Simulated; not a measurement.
# Li2Hg2, r2SCAN: a self-consistent calculation at fixed positions

Program: an electronic-structure code (development build), plane waves with its own PAW datasets. The cell is a known structure type with other elements put in, at an estimated volume, with no exact symmetry. It was generated, and needn't be a real material.

## Input

Lengths are in Å, energies in eV and positions fractional. Keys for the starting density, mixing and convergence are left out.

```yaml
crystal:
  lattice:
    - [3.18609183, -0.08123474, -3.28779808]
    - [0.03296234, 3.29457079, 0.11419708]
    - [3.2027413, 0.14715941, 3.30444854]
  atoms:
    - { symbol: Li, position: [0.014691, 0.03982, 0.012452] }
    - { symbol: Li, position: [0.521159, 0.982218, 0.525094] }
    - { symbol: Hg, position: [0.004771, 0.507232, 0.474823] }
    - { symbol: Hg, position: [0.487619, 0.422962, 0.963548] }
kpoints:
  mp_grid: { grid: [4, 6, 4], shift: [0.5, 0.0, 0.5] }
magnetization:
  spin_polarized: false
scf:
  occupations: { method: fermi_dirac }
  lower_state_search: "off"
hamiltonian:
  pseudopotentials: { kind: paw }
  xc: r2scan
basis:
  ecutwfc: 500
```

## Result

- Free energy: -28067.1372 eV per cell, -7016.7843 eV per atom (its zero depends on the PAW datasets)
- Energy extrapolated to zero smearing: -28067.1122 eV per cell
- Valence electrons: 46
- k-points at the start of the run: 48
- Spin: not polarised

Electrons near each atom are the smooth valence density's integral over a sphere (radii in Å: Li 1.40, Hg 1.40). The spheres may overlap, only waves up to 11 Å⁻¹ are summed, and the values aren't ionic charges.

| Atom | Electrons |
|---|---|
| Li 1 | 2.89 |
| Li 2 | 2.85 |
| Hg 3 | 18.65 |
| Hg 4 | 18.66 |

Long-wave Fourier components of the smooth valence density, as the integral over the cell of the density times exp(-iG·r), in electrons:

| h k l | d, Å | Re | Im |
|---|---|---|---|
| 0 0 1 | 4.593 | -0.20 | 1.30 |
| 1 0 0 | 4.574 | 0.06 | -1.64 |
| 1 0 -1 | 3.290 | -22.6 | 4.58 |
| 0 1 0 | 3.288 | -21.5 | -5.94 |
| 1 0 1 | 3.194 | -21.9 | -6.59 |
| 0 1 1 | 2.757 | 2.68 | -6.78 |
| 1 -1 0 | 2.714 | -0.90 | -4.00 |
| 1 1 0 | 2.628 | -1.78 | 6.18 |
| 0 1 -1 | 2.598 | 0.16 | -5.72 |
| 1 -1 -1 | 2.411 | 21.2 | -7.12 |
| 1 1 1 | 2.314 | 19.2 | 6.63 |
| 0 0 2 | 2.296 | 20.5 | 6.37 |
| 2 0 0 | 2.287 | 21.7 | 0.19 |
| 1 -1 1 | 2.268 | 21.3 | -0.52 |

This state isn't known to be the ground state.
